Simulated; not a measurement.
# Ga6In10, PBE: a self-consistent calculation at fixed positions

Program: an electronic-structure code (development build), plane waves with its own PAW datasets. The cell is a known structure type with other elements put in, then strained and with its atoms displaced. It was generated, and needn't be a real material.

## Input

Lengths are in Å, energies in eV and positions fractional. Keys for the starting density, mixing and convergence are left out.

```yaml
crystal:
  lattice:
    - [-0.031843, 7.594263, 0.010252]
    - [7.441823, -0.031843, -0.001605]
    - [3.706181, 3.773603, -5.861172]
  atoms:
    - { symbol: Ga, position: [0.848376, 0.341593, 0.015972] }
    - { symbol: Ga, position: [0.359619, 0.186304, 0.973306] }
    - { symbol: Ga, position: [0.151512, 0.62914, 0.999718] }
    - { symbol: Ga, position: [0.663373, 0.841475, 0.989408] }
    - { symbol: In, position: [0.810753, 0.291277, 0.696076] }
    - { symbol: In, position: [0.309876, 0.527461, 0.68269] }
    - { symbol: In, position: [0.484235, 0.010165, 0.710595] }
    - { symbol: In, position: [0.038733, 0.804529, 0.684447] }
    - { symbol: In, position: [0.670095, 0.472915, 0.317561] }
    - { symbol: In, position: [0.203127, 0.68029, 0.341182] }
    - { symbol: In, position: [0.977062, 0.234401, 0.307284] }
    - { symbol: In, position: [0.494214, 0.019134, 0.295195] }
    - { symbol: In, position: [0.987832, 0.000144, 0.002339] }
    - { symbol: In, position: [0.476845, 0.521096, 0.006965] }
    - { symbol: Ga, position: [0.234246, 0.220535, 0.519841] }
    - { symbol: Ga, position: [0.747225, 0.725782, 0.532576] }
kpoints:
  mp_grid: { grid: [3, 3, 3], shift: [0.0, 0.5, 0.5] }
magnetization:
  spin_polarized: false
scf:
  occupations: { method: fermi_dirac }
  lower_state_search: "off"
hamiltonian:
  pseudopotentials: { kind: paw }
  xc: pbe
basis:
  ecutwfc: 420
```

## Result

- Free energy: -78672.8958 eV per cell, -4917.0560 eV per atom (its zero depends on the PAW datasets)
- Energy extrapolated to zero smearing: -78672.7921 eV per cell
- Valence electrons: 208
- k-points at the start of the run: 14
- Spin: not polarised

Electrons near each atom are the smooth valence density's integral over a sphere (radii in Å: Ga 1.40, In 1.40). The spheres may overlap, only waves up to 11 Å⁻¹ are summed, and the values aren't ionic charges.

| Atom | Electrons |
|---|---|
| Ga 1 | 12.10 |
| Ga 2 | 12.02 |
| Ga 3 | 12.19 |
| Ga 4 | 12.06 |
| In 5 | 11.51 |
| In 6 | 11.61 |
| In 7 | 11.50 |
| In 8 | 11.54 |
| In 9 | 11.52 |
| In 10 | 11.50 |
| In 11 | 11.59 |
| In 12 | 11.51 |
| In 13 | 11.49 |
| In 14 | 11.59 |
| Ga 15 | 11.97 |
| Ga 16 | 11.82 |

Long-wave Fourier components of the smooth valence density, as its integral over the cell times exp(-iG·r), in electrons:

| h k l | d, Å | Re | Im |
|---|---|---|---|
| 1 0 0 | 6.383 | -1.33 | -3.28 |
| 1 0 1 | 6.367 | 2.80 | 3.87 |
| 0 1 1 | 6.285 | -5.15 | 3.70 |
| 0 1 0 | 6.283 | -5.58 | -4.08 |
| 0 0 1 | 5.865 | 12.6 | 5.75 |
| 1 -1 0 | 5.338 | -4.89 | 3.32 |
| 1 1 1 | 5.293 | -3.82 | 4.09 |
| 1 -1 -1 | 3.952 | -5.30 | 3.51 |
| 1 -1 1 | 3.944 | -0.45 | 11.7 |
| 1 1 0 | 3.933 | -2.38 | 0.47 |
| 1 1 2 | 3.926 | -10.4 | 2.19 |
| 2 0 1 | 3.797 | 6.94 | 2.07 |
| 0 2 1 | 3.721 | 10.9 | 1.79 |
| 1 0 -1 | 3.480 | -5.78 | 3.22 |

This state isn't known to be the ground state.
